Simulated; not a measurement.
# Cu8Ag8Se8, a composed functional +U: a self-consistent calculation at fixed positions

Program: an electronic-structure code (development build), plane waves with its own PAW datasets. The cell is strained, with displaced atoms. It was generated, and needn't be a real material.

## Input

Lengths are in Å, energies in eV and positions fractional. Keys for the starting density, mixing and convergence are left out.

```yaml
crystal:
  lattice:
    - [8.405852, 0.095567, -0.057774]
    - [0.094752, 8.241193, -0.009664]
    - [-0.044403, -0.007491, 6.411358]
  atoms:
    - { symbol: Cu, position: [0.12136, 0.374032, 0.102153] }
    - { symbol: Cu, position: [0.136132, 0.868146, 0.102351] }
    - { symbol: Cu, position: [0.623469, 0.886853, 0.104071] }
    - { symbol: Cu, position: [0.614465, 0.361055, 0.119212] }
    - { symbol: Cu, position: [0.372429, 0.623569, 0.896879] }
    - { symbol: Cu, position: [0.37197, 0.130081, 0.891507] }
    - { symbol: Cu, position: [0.876431, 0.123583, 0.905565] }
    - { symbol: Cu, position: [0.877632, 0.626195, 0.884313] }
    - { symbol: Ag, position: [0.122005, 0.138637, 0.440047] }
    - { symbol: Ag, position: [0.121331, 0.621522, 0.448477] }
    - { symbol: Ag, position: [0.622723, 0.634575, 0.4313] }
    - { symbol: Ag, position: [0.634465, 0.123869, 0.440435] }
    - { symbol: Ag, position: [0.380658, 0.374171, 0.547347] }
    - { symbol: Ag, position: [0.371814, 0.875654, 0.564237] }
    - { symbol: Ag, position: [0.890027, 0.879073, 0.552225] }
    - { symbol: Ag, position: [0.88128, 0.379174, 0.540216] }
    - { symbol: Se, position: [0.123359, 0.12535, 0.866935] }
    - { symbol: Se, position: [0.130916, 0.623405, 0.880125] }
    - { symbol: Se, position: [0.630948, 0.622375, 0.872087] }
    - { symbol: Se, position: [0.630197, 0.111923, 0.872433] }
    - { symbol: Se, position: [0.371449, 0.391803, 0.123237] }
    - { symbol: Se, position: [0.366026, 0.881712, 0.13212] }
    - { symbol: Se, position: [0.875454, 0.862076, 0.15843] }
    - { symbol: Se, position: [0.848986, 0.374302, 0.131383] }
kpoints:
  mp_grid: { grid: [2, 3, 3], shift: [0.0, 0.5, 0.0] }
magnetization:
  spin_polarized: false
scf:
  occupations: { method: fermi_dirac }
  lower_state_search: "off"
hamiltonian:
  pseudopotentials: { kind: paw }
  xc: { exchange: r2scan, correlation: pbe }
  hubbard:
    projectors: all-electron-ortho-atomic
    sites: [{ species: Cu, l: d, u_eff: 3.99 }]
basis:
  ecutwfc: 500
```

## Result

- Free energy: -157681.6435 eV per cell, -6570.0685 eV per atom (its zero depends on the PAW datasets)
- Energy extrapolated to zero smearing: -157681.5872 eV per cell
- Valence electrons: 432
- k-points at the start of the run: 10
- Spin: not polarised

Electrons near each atom are the smooth valence density's integral over a sphere (radii in Å: Cu 1.40, Ag 1.40, Se 1.40). The spheres may overlap, only waves up to 11 Å⁻¹ are summed, and the values aren't ionic charges.

| Atom | Electrons |
|---|---|
| Cu 1 | 19.00 |
| Cu 2 | 19.40 |
| Cu 3 | 19.11 |
| Cu 4 | 19.51 |
| Cu 5 | 19.28 |
| Cu 6 | 19.11 |
| Cu 7 | 19.23 |
| Cu 8 | 19.16 |
| Ag 9 | 17.89 |
| Ag 10 | 17.88 |
| Ag 11 | 17.84 |
| Ag 12 | 17.88 |
| Ag 13 | 17.87 |
| Ag 14 | 17.86 |
| Ag 15 | 17.95 |
| Ag 16 | 17.92 |
| Se 17 | 15.61 |
| Se 18 | 15.69 |
| Se 19 | 15.49 |
| Se 20 | 15.56 |
| Se 21 | 15.67 |
| Se 22 | 15.78 |
| Se 23 | 15.44 |
| Se 24 | 15.64 |

Eigenvalues of the Hubbard occupation matrices (for one spin):

- Cu 1 3d: 0.95 0.98 0.99 0.99 0.99
- Cu 2 3d: 0.94 0.98 0.99 0.99 0.99
- Cu 3 3d: 0.94 0.98 0.99 0.99 0.99
- Cu 4 3d: 0.94 0.98 0.99 0.99 1.00
- Cu 5 3d: 0.94 0.99 0.99 0.99 0.99
- Cu 6 3d: 0.94 0.99 0.99 0.99 0.99
- Cu 7 3d: 0.94 0.99 0.99 0.99 1.00
- Cu 8 3d: 0.94 0.99 0.99 0.99 1.00

Long-wave Fourier components of the smooth valence density, as the integral over the cell of the density times exp(-iG·r), in electrons:

| h k l | d, Å | Re | Im |
|---|---|---|---|
| 1 0 0 | 8.404 | 1.22 | -1.62 |
| 0 1 0 | 8.240 | -0.06 | -0.39 |
| 0 0 1 | 6.411 | 61.1 | -6.32 |
| 1 1 0 | 5.952 | 1.88 | 3.93 |
| 1 -1 0 | 5.817 | -3.17 | 0.85 |
| 1 0 -1 | 5.131 | -9.94 | -5.00 |
| 0 1 -1 | 5.065 | 2.65 | -1.47 |
| 1 0 1 | 5.064 | 0.73 | -1.36 |
| 0 1 1 | 5.055 | -1.42 | 1.44 |
| 1 1 -1 | 4.386 | 0.36 | 5.73 |
| 1 1 1 | 4.338 | 3.94 | -2.52 |
| 1 -1 -1 | 4.325 | -3.45 | -0.38 |
| 1 -1 1 | 4.291 | -4.09 | 1.35 |
| 2 0 0 | 4.202 | -3.56 | -0.65 |

This state isn't known to be the ground state.
